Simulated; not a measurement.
# Mo4Se4I4, PBE: a self-consistent calculation at fixed positions

Program: an electronic-structure code (development build), plane waves with its own PAW datasets. The cell is a known structure type with other elements put in, at an estimated volume. It was generated, and needn't be a real material.

## Input

Lengths are in Å, energies in eV and positions fractional. Keys for the starting density, mixing and convergence are left out.

```yaml
crystal:
  lattice:
    - [8.387496, 0.0, 0.0]
    - [0.0, 3.979673, 0.0]
    - [0.0, 0.0, 10.040309]
  atoms:
    - { symbol: Mo, position: [0.1183, 0.25, 0.1285], spin: 2.0 }
    - { symbol: Mo, position: [0.3817, 0.75, 0.6285], spin: 2.0 }
    - { symbol: Mo, position: [0.6183, 0.25, 0.3715], spin: 2.0 }
    - { symbol: Mo, position: [0.8817, 0.75, 0.8715], spin: 2.0 }
    - { symbol: Se, position: [0.8346, 0.25, 0.0482] }
    - { symbol: Se, position: [0.6654, 0.75, 0.5482] }
    - { symbol: Se, position: [0.3346, 0.25, 0.4518] }
    - { symbol: Se, position: [0.1654, 0.75, 0.9518] }
    - { symbol: I, position: [0.5156, 0.25, 0.8265] }
    - { symbol: I, position: [0.9844, 0.75, 0.3265] }
    - { symbol: I, position: [0.0156, 0.25, 0.6735] }
    - { symbol: I, position: [0.4844, 0.75, 0.1735] }
kpoints:
  mp_grid: { grid: [2, 5, 2], shift: [0.5, 0.5, 0.5] }
magnetization:
  spin_polarized: true
scf:
  occupations: { method: fermi_dirac }
hamiltonian:
  pseudopotentials: { kind: paw }
  xc: pbe
basis:
  ecutwfc: 420
```

## Result

- Free energy: -71749.7200 eV per cell, -5979.1433 eV per atom (its zero depends on the PAW datasets)
- Energy extrapolated to zero smearing: -71749.7001 eV per cell
- Valence electrons: 188
- k-points at the start of the run: 3
- Spin: collinear
- Total spin moment of the cell: about 11.9 μB

Electrons near each atom are the smooth valence density's integral over a sphere (radii in Å: Mo 1.40, Se 1.40, I 1.40). The spheres may overlap, only waves up to 11 Å⁻¹ are summed, and the values aren't ionic charges. The spin moments are the program's own, from other spheres that don't overlap.

| Atom | Electrons | Spin moment, μB |
|---|---|---|
| Mo 1 | 12.31 | 2.14 |
| Mo 2 | 12.31 | 2.14 |
| Mo 3 | 12.31 | 2.14 |
| Mo 4 | 12.31 | 2.14 |
| Se 5 | 15.03 | -0.07 |
| Se 6 | 15.03 | -0.07 |
| Se 7 | 15.03 | -0.07 |
| Se 8 | 15.03 | -0.07 |
| I 9 | 15.08 | 0.03 |
| I 10 | 15.08 | 0.03 |
| I 11 | 15.08 | 0.03 |
| I 12 | 15.08 | 0.03 |

Long-wave Fourier components of the smooth valence density, as its integral over the cell times exp(-iG·r), in electrons:

| h k l | d, Å | Re | Im |
|---|---|---|---|
| 1 0 1 | 6.437 | 25.2 | 0.00 |
| 1 0 -1 | 6.437 | 25.2 | 0.00 |
| 0 0 2 | 5.020 | 11.8 | 0.00 |
| 1 0 2 | 4.308 | -5.74 | 0.00 |
| 1 0 -2 | 4.308 | 5.74 | 0.00 |
| 2 0 0 | 4.194 | 28.6 | 0.00 |
| 2 0 1 | 3.870 | -5.91 | 0.00 |
| 2 0 -1 | 3.870 | 5.91 | 0.00 |
| 0 1 1 | 3.700 | 1.07 | 0.00 |
| 0 1 -1 | 3.700 | -1.07 | 0.00 |
| 1 1 1 | 3.385 | 24.4 | 0.00 |
| 1 1 -1 | 3.385 | 24.4 | 0.00 |
| 1 -1 1 | 3.385 | -24.4 | 0.00 |
| 1 -1 -1 | 3.385 | -24.4 | 0.00 |

A later search on this cell and these settings reached a state 7.0 meV per atom lower, so the state above isn't the ground state.
